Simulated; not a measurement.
# Ag3Sb3Li6, r2SCAN: a self-consistent calculation at fixed positions

Program: an electronic-structure code (development build), plane waves with its own PAW datasets. The cell is a slab in vacuum. It was generated, and needn't be a real material.

## Input

Lengths are in Å, energies in eV and positions fractional. Keys for the starting density, mixing and convergence are left out.

```yaml
crystal:
  lattice:
    - [6.654848, 0.0, 0.0]
    - [0.171389, -4.660966, 0.0]
    - [0.0, 0.0, 21.79095374]
  atoms:
    - { symbol: Ag, position: [0.990191, 0.803517, 0.39690431] }
    - { symbol: Ag, position: [0.502117, 0.282485, 0.50718685] }
    - { symbol: Ag, position: [0.993258, 0.796849, 0.60960101] }
    - { symbol: Sb, position: [0.255465, 0.284383, 0.39007012] }
    - { symbol: Sb, position: [0.7542, 0.777178, 0.50722603] }
    - { symbol: Sb, position: [0.285144, 0.228196, 0.60992988] }
    - { symbol: Li, position: [0.520856, 0.735619, 0.39646209] }
    - { symbol: Li, position: [0.004554, 0.289284, 0.5052899] }
    - { symbol: Li, position: [0.48925, 0.802953, 0.6075984] }
    - { symbol: Li, position: [0.744323, 0.231956, 0.39152345] }
    - { symbol: Li, position: [0.263555, 0.787529, 0.49427137] }
    - { symbol: Li, position: [0.744809, 0.31166, 0.60976124] }
kpoints:
  mp_grid: { grid: [3, 4, 1], shift: [0.5, 0.0, 0.0] }
magnetization:
  spin_polarized: false
scf:
  occupations: { method: fermi_dirac }
  lower_state_search: "off"
hamiltonian:
  pseudopotentials: { kind: paw }
  xc: r2scan
efield:
  axis: 3
  dipole_correction: true
  amplitude: -0.132
basis:
  ecutwfc: 500
```

## Result

- Free energy: -43542.4625 eV per cell, -3628.5385 eV per atom (its zero depends on the PAW datasets)
- Energy extrapolated to zero smearing: -43542.4122 eV per cell
- Valence electrons: 120
- k-points at the start of the run: 7
- Spin: not polarised

Electrons near each atom are the smooth valence density's integral over a sphere (radii in Å: Ag 1.40, Sb 1.40, Li 1.40). The spheres may overlap, only waves up to 11 Å⁻¹ are summed, and the values aren't ionic charges.

| Atom | Electrons |
|---|---|
| Ag 1 | 18.02 |
| Ag 2 | 18.14 |
| Ag 3 | 18.01 |
| Sb 4 | 13.08 |
| Sb 5 | 13.19 |
| Sb 6 | 13.19 |
| Li 7 | 2.54 |
| Li 8 | 2.62 |
| Li 9 | 2.79 |
| Li 10 | 2.49 |
| Li 11 | 2.56 |
| Li 12 | 2.50 |

Long-wave Fourier components of the smooth valence density, as its integral over the cell times exp(-iG·r), in electrons:

| h k l | d, Å | Re | Im |
|---|---|---|---|
| 0 0 1 | 21.791 | -101 | 2.24 |
| 0 0 2 | 10.896 | 54.5 | -3.37 |
| 0 0 3 | 7.264 | -3.80 | 3.19 |
| 1 0 0 | 6.650 | 11.4 | -8.67 |
| 1 0 1 | 6.361 | -6.19 | 2.26 |
| 1 0 -1 | 6.361 | -5.35 | 5.75 |
| 1 0 2 | 5.676 | -7.33 | 10.6 |
| 1 0 -2 | 5.676 | -9.08 | 3.85 |
| 0 0 4 | 5.448 | -28.0 | -2.50 |
| 1 0 3 | 4.905 | 22.3 | -23.2 |
| 1 0 -3 | 4.905 | 25.0 | -14.0 |
| 0 1 0 | 4.661 | 7.66 | 2.92 |
| 0 1 1 | 4.558 | -5.93 | 0.33 |
| 0 1 -1 | 4.558 | -5.50 | -4.06 |

This state isn't known to be the ground state.
